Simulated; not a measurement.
# Cs4P6, PBE: a self-consistent calculation at fixed positions

Program: an electronic-structure code (development build), plane waves with its own PAW datasets. The cell is a known structure type with other elements put in, at an estimated volume. It was generated, and needn't be a real material.

## Input

Lengths are in Å, energies in eV and positions fractional. Keys for the starting density, mixing and convergence are left out.

```yaml
crystal:
  lattice:
    - [-4.841395, 0.0, 4.524528]
    - [4.841395, 0.0, 4.524528]
    - [0.0, 7.346206, 4.524528]
  atoms:
    - { symbol: Cs, position: [0.718, 0.282, 0.0] }
    - { symbol: Cs, position: [0.282, 0.718, 0.0] }
    - { symbol: Cs, position: [0.75, 0.25, 0.5] }
    - { symbol: Cs, position: [0.25, 0.75, 0.5] }
    - { symbol: P, position: [0.1333, 0.1333, 0.147] }
    - { symbol: P, position: [0.2803, 0.2803, 0.853] }
    - { symbol: P, position: [0.8667, 0.8667, 0.853] }
    - { symbol: P, position: [0.7197, 0.7197, 0.147] }
    - { symbol: P, position: [0.8519, 0.8519, 0.2962] }
    - { symbol: P, position: [0.1481, 0.1481, 0.7038] }
kpoints:
  mp_grid: { grid: [3, 3, 3], shift: [0.5, 0.5, 0.0] }
magnetization:
  spin_polarized: false
scf:
  occupations: { method: fermi_dirac }
  lower_state_search: "off"
hamiltonian:
  pseudopotentials: { kind: paw }
  xc: pbe
basis:
  ecutwfc: 420
```

## Result

- Free energy: -27221.7452 eV per cell, -2722.1745 eV per atom (its zero depends on the PAW datasets)
- Energy extrapolated to zero smearing: -27221.7429 eV per cell
- Valence electrons: 66
- k-points at the start of the run: 8
- Spin: not polarised

Electrons near each atom are the smooth valence density's integral over a sphere (radii in Å: Cs 1.40, P 1.39). The spheres may overlap, only waves up to 11 Å⁻¹ are summed, and the values aren't ionic charges.

| Atom | Electrons |
|---|---|
| Cs 1 | 6.72 |
| Cs 2 | 6.72 |
| Cs 3 | 6.70 |
| Cs 4 | 6.70 |
| P 5 | 4.72 |
| P 6 | 4.72 |
| P 7 | 4.72 |
| P 8 | 4.72 |
| P 9 | 4.70 |
| P 10 | 4.70 |

Long-wave Fourier components of the smooth valence density, as its integral over the cell times exp(-iG·r), in electrons:

| h k l | d, Å | Re | Im |
|---|---|---|---|
| 0 0 1 | 7.346 | 7.98 | 0.00 |
| 0 1 0 | 6.029 | 5.88 | 0.00 |
| 0 1 1 | 6.029 | 5.88 | 0.00 |
| 1 0 0 | 6.029 | 5.88 | 0.00 |
| 1 0 1 | 6.029 | 5.88 | 0.00 |
| 1 -1 0 | 4.841 | -1.28 | 0.00 |
| 1 1 1 | 4.524 | -4.81 | 0.00 |
| 1 -1 1 | 4.043 | 5.86 | 0.00 |
| 1 -1 -1 | 4.043 | 5.86 | 0.00 |
| 0 1 2 | 3.935 | -6.63 | 0.00 |
| 0 1 -1 | 3.935 | -6.63 | 0.00 |
| 1 0 2 | 3.935 | -6.63 | 0.00 |
| 1 0 -1 | 3.935 | -6.63 | 0.00 |
| 1 1 0 | 3.853 | 10.4 | 0.00 |

This state isn't known to be the ground state.
